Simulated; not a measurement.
# Li3CBi2, HSE06: a self-consistent calculation at fixed positions

Program: an electronic-structure code (development build), plane waves with its own PAW datasets. The cell is a known structure type with other elements put in, at an estimated volume. It was generated, and needn't be a real material.

## Input

Lengths are in Å, energies in eV and positions fractional. Keys for the starting density, mixing and convergence are left out.

```yaml
crystal:
  lattice:
    - [2.168844, 3.756545, 0.0]
    - [-2.168844, 3.756545, 0.0]
    - [0.0, 0.0, 6.932141]
  atoms:
    - { symbol: Li, position: [0.3333, 0.3334, 0.647] }
    - { symbol: Li, position: [0.6667, 0.6666, 0.353] }
    - { symbol: Li, position: [0.0, 0.0, 0.5] }
    - { symbol: C, position: [0.0, 0.0, 0.0] }
    - { symbol: Bi, position: [0.3333, 0.3334, 0.25328] }
    - { symbol: Bi, position: [0.6667, 0.6666, 0.74672] }
kpoints:
  mp_grid: { grid: [3, 3, 2], shift: [0, 0, 0] }
magnetization:
  spin_polarized: false
scf:
  occupations: { method: fermi_dirac, width: 0.023 }
hamiltonian:
  pseudopotentials: { kind: paw }
  xc: hse06
basis:
  ecutwfc: 420
```

## Result

The hybrid ran on the mesh above. Its free energy and density were then corrected to a 5×5×3 mesh, by adding the change that a PBE run showed between the two meshes.

- Free energy: -25660.5161 eV per cell, -4276.7527 eV per atom (its zero depends on the PAW datasets)
- Valence electrons: 43
- k-points at the start of the run: 8
- Spin: not polarised

Electrons near each atom are the smooth valence density's integral over a sphere (radii in Å: Li 1.40, C 1.06, Bi 1.40). The spheres may overlap, only waves up to 11 Å⁻¹ are summed, and the values aren't ionic charges.

| Atom | Electrons |
|---|---|
| Li 1 | 3.07 |
| Li 2 | 3.07 |
| Li 3 | 2.76 |
| C 4 | 2.95 |
| Bi 5 | 12.87 |
| Bi 6 | 12.87 |

Long-wave Fourier components of the smooth valence density, as its integral over the cell times exp(-iG·r), in electrons:

| h k l | d, Å | Re | Im |
|---|---|---|---|
| 0 0 1 | 6.932 | -2.74 | 0.00 |
| 0 1 0 | 3.756 | -7.01 | 0.00 |
| 1 0 0 | 3.756 | -7.00 | 0.00 |
| 1 1 0 | 3.756 | -7.00 | 0.00 |
| 0 0 2 | 3.466 | -14.6 | 0.00 |
| 0 1 1 | 3.303 | -10.5 | 0.00 |
| 0 1 -1 | 3.303 | 14.2 | 0.00 |
| 1 0 1 | 3.303 | -10.5 | 0.00 |
| 1 0 -1 | 3.303 | 14.2 | 0.00 |
| 1 1 1 | 3.303 | 14.2 | 0.00 |
| 1 1 -1 | 3.303 | -10.5 | 0.00 |
| 0 1 2 | 2.547 | 7.88 | 0.00 |
| 0 1 -2 | 2.547 | 12.5 | 0.00 |
| 1 0 2 | 2.547 | 7.87 | 0.00 |

This state isn't known to be the ground state.
